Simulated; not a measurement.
# PbTiO3, PBE0: a self-consistent calculation at fixed positions

Program: an electronic-structure code (development build), plane waves with its own PAW datasets. The cell matches entry 2107528 of the Crystallography Open Database, at 1.000 times its volume per atom.

## Input

Lengths are in Å, energies in eV and positions fractional. Keys for the starting density, mixing and convergence are left out.

```yaml
crystal:
  lattice:
    - [3.94962122, 0.0, 0.0]
    - [0.0, 3.94962122, 0.0]
    - [0.0, 0.0, 4.01540992]
  atoms:
    - { symbol: Pb, position: [0.0, 0.0, 0.0] }
    - { symbol: Ti, position: [0.5, 0.5, 0.523] }
    - { symbol: O, position: [0.5, 0.5, 0.061] }
    - { symbol: O, position: [0.5, 0.0, 0.563] }
    - { symbol: O, position: [0.0, 0.5, 0.563] }
kpoints:
  mp_grid: { grid: [2, 2, 2], shift: [0, 0, 0] }
magnetization:
  spin_polarized: false
scf:
  occupations: { method: fermi_dirac }
hamiltonian:
  pseudopotentials: { kind: paw }
  xc: pbe0
basis:
  ecutwfc: 420
```

## Result

The hybrid ran on the mesh above. Its free energy and density were then corrected to a 5×5×5 mesh, by adding the change that a PBE run showed between the two meshes.

- Free energy: -16112.3279 eV per cell, -3222.4656 eV per atom (its zero depends on the PAW datasets)
- Valence electrons: 44
- k-points at the start of the run: 6
- Spin: not polarised

Electrons near each atom are the smooth valence density's integral over a sphere (radii in Å: Pb 1.40, Ti 1.40, O 0.95). The spheres may overlap, only waves up to 11 Å⁻¹ are summed, and the values aren't ionic charges.

| Atom | Electrons |
|---|---|
| Pb 1 | 11.75 |
| Ti 2 | 11.77 |
| O 3 | 5.73 |
| O 4 | 5.74 |
| O 5 | 5.74 |

Long-wave Fourier components of the smooth valence density, as its integral over the cell times exp(-iG·r), in electrons:

| h k l | d, Å | Re | Im |
|---|---|---|---|
| 0 0 1 | 4.015 | -3.81 | 3.24 |
| 0 1 0 | 3.950 | -4.31 | 0.00 |
| 1 0 0 | 3.950 | -4.31 | 0.00 |
| 0 1 1 | 2.816 | 9.60 | 0.66 |
| 0 1 -1 | 2.816 | 9.60 | -0.66 |
| 1 0 1 | 2.816 | 9.60 | 0.66 |
| 1 0 -1 | 2.816 | 9.60 | -0.66 |
| 1 1 0 | 2.793 | 9.25 | 0.00 |
| 1 -1 0 | 2.793 | 9.25 | 0.00 |
| 1 1 1 | 2.293 | 9.91 | -3.38 |
| 1 1 -1 | 2.293 | 9.91 | 3.38 |
| 1 -1 1 | 2.293 | 9.91 | -3.38 |
| 1 -1 -1 | 2.293 | 9.91 | 3.38 |
| 0 0 2 | 2.008 | 15.4 | -7.87 |

This state isn't known to be the ground state.
